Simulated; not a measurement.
# ReBr6K2, r2SCAN with spin-orbit coupling: a self-consistent calculation at fixed positions

Program: an electronic-structure code (development build), plane waves with its own PAW datasets. The cell matches entry 4124686 of the Crystallography Open Database, at 0.994 times its volume per atom.

## Input

Lengths are in Å, energies in eV and positions fractional. Keys for the starting density, mixing and convergence are left out.

```yaml
crystal:
  lattice:
    - [0.0, 5.211274, 5.211274]
    - [5.211274, 0.0, 5.211274]
    - [5.211274, 5.211274, 0.0]
  atoms:
    - { symbol: Re, position: [0.0, 0.0, 0.0] }
    - { symbol: Br, position: [0.761, 0.239, 0.239] }
    - { symbol: Br, position: [0.239, 0.761, 0.239] }
    - { symbol: Br, position: [0.239, 0.761, 0.761] }
    - { symbol: Br, position: [0.761, 0.239, 0.761] }
    - { symbol: Br, position: [0.239, 0.239, 0.761] }
    - { symbol: Br, position: [0.761, 0.761, 0.239] }
    - { symbol: K, position: [0.25, 0.25, 0.25] }
    - { symbol: K, position: [0.75, 0.75, 0.75] }
kpoints:
  mp_grid: { grid: [3, 3, 3], shift: [0.0, 0.0, 0.0] }
magnetization:
  noncollinear: true
  spin_orbit: true
scf:
  occupations: { method: fermi_dirac }
hamiltonian:
  pseudopotentials: { kind: paw_fr }
  xc: r2scan
basis:
  ecutwfc: 500
```

## Result

- Free energy: -30686.6496 eV per cell, -3409.6277 eV per atom (its zero depends on the PAW datasets)
- Energy extrapolated to zero smearing: -30686.5477 eV per cell
- Valence electrons: 75
- k-points at the start of the run: 4
- Spin: spinor wavefunctions, with every site's spin moment under 0.01 μB

Electrons near each atom are the smooth valence density's integral over a sphere (radii in Å: Re 1.40, Br 1.40, K 1.40). The spheres may overlap, only waves up to 11 Å⁻¹ are summed, and the values aren't ionic charges.

| Atom | Electrons |
|---|---|
| Re 1 | 13.54 |
| Br 2 | 6.15 |
| Br 3 | 6.15 |
| Br 4 | 6.15 |
| Br 5 | 6.15 |
| Br 6 | 6.15 |
| Br 7 | 6.15 |
| K 8 | 7.78 |
| K 9 | 7.78 |

Long-wave Fourier components of the smooth valence density, as its integral over the cell times exp(-iG·r), in electrons:

| h k l | d, Å | Re | Im |
|---|---|---|---|
| 1 1 1 | 6.018 | 14.9 | 0.00 |
| 0 0 1 | 6.018 | 14.9 | 0.00 |
| 0 1 0 | 6.018 | 14.9 | 0.00 |
| 1 0 0 | 6.018 | 14.9 | 0.00 |
| 0 1 1 | 5.211 | 8.46 | 0.00 |
| 1 0 1 | 5.211 | 8.46 | 0.00 |
| 1 1 0 | 5.211 | 8.46 | 0.00 |
| 1 1 2 | 3.685 | 13.7 | 0.00 |
| 1 -1 0 | 3.685 | 13.7 | 0.00 |
| 0 1 -1 | 3.685 | 13.7 | 0.00 |
| 1 0 -1 | 3.685 | 13.7 | 0.00 |
| 1 2 1 | 3.685 | 13.7 | 0.00 |
| 2 1 1 | 3.685 | 13.7 | 0.00 |
| 0 2 1 | 3.143 | 8.10 | 0.00 |

A later search on this cell and these settings reached a state 97 meV per atom lower, so the state above isn't the ground state.
